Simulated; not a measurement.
# Ag12Sc3, a composed functional: a self-consistent calculation at fixed positions

Program: an electronic-structure code (development build), plane waves with its own PAW datasets. The cell is a slab in vacuum. It was generated, and needn't be a real material.

## Input

Lengths are in Å, energies in eV and positions fractional. Keys for the starting density, mixing and convergence are left out.

```yaml
crystal:
  lattice:
    - [3.992986, 0.0, 0.0]
    - [1.97388, -4.561239, 0.0]
    - [0.0, 0.0, 29.58063626]
  atoms:
    - { symbol: Ag, position: [0.166368, 0.549643, 0.38304763] }
    - { symbol: Ag, position: [0.639112, 0.619943, 0.53479962] }
    - { symbol: Ag, position: [0.244508, 0.520959, 0.68643876] }
    - { symbol: Ag, position: [0.533844, 0.763841, 0.32008306] }
    - { symbol: Ag, position: [0.070557, 0.762023, 0.47021639] }
    - { symbol: Ag, position: [0.450045, 0.817898, 0.63409658] }
    - { symbol: Ag, position: [0.190108, 0.428214, 0.28735014] }
    - { symbol: Ag, position: [0.802464, 0.358524, 0.44389244] }
    - { symbol: Ag, position: [0.226024, 0.369302, 0.59639481] }
    - { symbol: Ag, position: [0.840089, 0.156582, 0.34250099] }
    - { symbol: Ag, position: [0.33569, 0.221446, 0.50009011] }
    - { symbol: Ag, position: [0.782937, 0.22362, 0.65427347] }
    - { symbol: Sc, position: [0.428934, 0.984876, 0.4164863] }
    - { symbol: Sc, position: [0.946939, 0.008967, 0.56153203] }
    - { symbol: Sc, position: [0.361708, 0.97672, 0.71264986] }
kpoints:
  mp_grid: { grid: [5, 4, 1], shift: [0.0, 0.5, 0.0] }
magnetization:
  spin_polarized: false
scf:
  occupations: { method: gaussian, width: 0.232 }
  lower_state_search: "off"
hamiltonian:
  pseudopotentials: { kind: paw }
  xc: { exchange: { b88: 0.23, rpbe: 0.77 }, correlation: vwn5 }
efield:
  axis: 3
  dipole_correction: true
basis:
  ecutwfc: 420
```

## Result

- Free energy: -98338.6669 eV per cell, -6555.9111 eV per atom (its zero depends on the PAW datasets)
- Energy extrapolated to zero smearing: -98338.5774 eV per cell
- Valence electrons: 261
- k-points at the start of the run: 10
- Spin: not polarised

Electrons near each atom are the smooth valence density's integral over a sphere (radii in Å: Ag 1.40, Sc 1.40). The spheres may overlap, only waves up to 11 Å⁻¹ are summed, and the values aren't ionic charges.

| Atom | Electrons |
|---|---|
| Ag 1 | 18.24 |
| Ag 2 | 18.26 |
| Ag 3 | 18.50 |
| Ag 4 | 18.15 |
| Ag 5 | 18.36 |
| Ag 6 | 18.39 |
| Ag 7 | 18.03 |
| Ag 8 | 18.38 |
| Ag 9 | 18.30 |
| Ag 10 | 18.14 |
| Ag 11 | 18.37 |
| Ag 12 | 18.52 |
| Sc 13 | 9.71 |
| Sc 14 | 9.65 |
| Sc 15 | 9.64 |

Long-wave Fourier components of the smooth valence density, as its integral over the cell times exp(-iG·r), in electrons:

| h k l | d, Å | Re | Im |
|---|---|---|---|
| 0 0 1 | 29.581 | -179 | -2.76 |
| 0 0 2 | 14.790 | 21.2 | -0.35 |
| 0 0 3 | 9.860 | 57.8 | 3.22 |
| 0 0 4 | 7.395 | -20.5 | 3.47 |
| 0 0 5 | 5.916 | -40.3 | -15.8 |
| 0 0 6 | 4.930 | 42.5 | 19.6 |
| 0 1 0 | 4.561 | -28.9 | -9.83 |
| 0 1 1 | 4.508 | 20.1 | 16.1 |
| 0 1 -1 | 4.508 | 15.4 | -2.30 |
| 0 1 2 | 4.359 | -3.86 | -4.54 |
| 0 1 -2 | 4.359 | 6.09 | 2.22 |
| 0 0 7 | 4.226 | -3.47 | -10.1 |
| 0 1 3 | 4.140 | -1.64 | -8.47 |
| 0 1 -3 | 4.140 | -8.45 | 2.78 |

This state isn't known to be the ground state.
